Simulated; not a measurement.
# In4O6, PBE: a self-consistent calculation at fixed positions

Program: an electronic-structure code (development build), plane waves with its own PAW datasets. The cell is strained, with displaced atoms. It was generated, and needn't be a real material.

## Input

Lengths are in Å, energies in eV and positions fractional. Keys for the starting density, mixing and convergence are left out.

```yaml
crystal:
  lattice:
    - [2.6881, 4.743076, -0.065595]
    - [-2.699138, 4.749449, -0.046813]
    - [-0.012876, -3.221382, 4.840717]
  atoms:
    - { symbol: In, position: [0.37016, 0.34743, 0.06731] }
    - { symbol: In, position: [0.154814, 0.13754, 0.428085] }
    - { symbol: In, position: [0.631293, 0.653092, 0.929457] }
    - { symbol: In, position: [0.848119, 0.856818, 0.574646] }
    - { symbol: O, position: [0.56083, 0.95101, 0.756565] }
    - { symbol: O, position: [0.249333, 0.546177, 0.757465] }
    - { symbol: O, position: [0.961191, 0.23085, 0.735299] }
    - { symbol: O, position: [0.47181, 0.066407, 0.26171] }
    - { symbol: O, position: [0.742307, 0.436332, 0.249633] }
    - { symbol: O, position: [0.046131, 0.737397, 0.244223] }
kpoints:
  mp_grid: { grid: [4, 4, 4], shift: [0.0, 0.5, 0.5] }
magnetization:
  spin_polarized: false
scf:
  occupations: { method: gaussian, width: 0.0738 }
  lower_state_search: "off"
hamiltonian:
  pseudopotentials: { kind: paw }
  xc: pbe
basis:
  ecutwfc: 420
```

## Result

- Free energy: -25795.5152 eV per cell, -2579.5515 eV per atom (its zero depends on the PAW datasets)
- Energy extrapolated to zero smearing: -25795.5152 eV per cell
- Valence electrons: 88
- k-points at the start of the run: 32
- Spin: not polarised

Electrons near each atom are the smooth valence density's integral over a sphere (radii in Å: In 1.40, O 0.95). The spheres may overlap, only waves up to 11 Å⁻¹ are summed, and the values aren't ionic charges.

| Atom | Electrons |
|---|---|
| In 1 | 11.95 |
| In 2 | 11.66 |
| In 3 | 11.66 |
| In 4 | 11.79 |
| O 5 | 5.76 |
| O 6 | 5.74 |
| O 7 | 5.70 |
| O 8 | 5.74 |
| O 9 | 5.75 |
| O 10 | 5.69 |

Long-wave Fourier components of the smooth valence density, as its integral over the cell times exp(-iG·r), in electrons:

| h k l | d, Å | Re | Im |
|---|---|---|---|
| 0 0 1 | 4.802 | 0.02 | 0.31 |
| 1 1 -1 | 4.539 | 0.31 | 1.41 |
| 0 1 0 | 4.452 | 1.34 | -0.87 |
| 1 0 0 | 4.428 | -2.26 | 0.78 |
| 1 0 -1 | 3.957 | -13.2 | -0.79 |
| 0 1 -1 | 3.941 | -10.9 | -0.20 |
| 1 1 0 | 3.920 | -12.2 | 2.13 |
| 1 1 -2 | 2.902 | -22.4 | -0.61 |
| 0 1 1 | 2.849 | -23.3 | 1.46 |
| 1 0 1 | 2.830 | -21.8 | 0.42 |
| 1 2 -1 | 2.731 | 15.4 | -0.51 |
| 2 1 -1 | 2.725 | 15.4 | -0.13 |
| 1 -1 0 | 2.694 | 15.8 | 0.23 |
| 1 0 -2 | 2.473 | -2.75 | 1.15 |

This state isn't known to be the ground state.
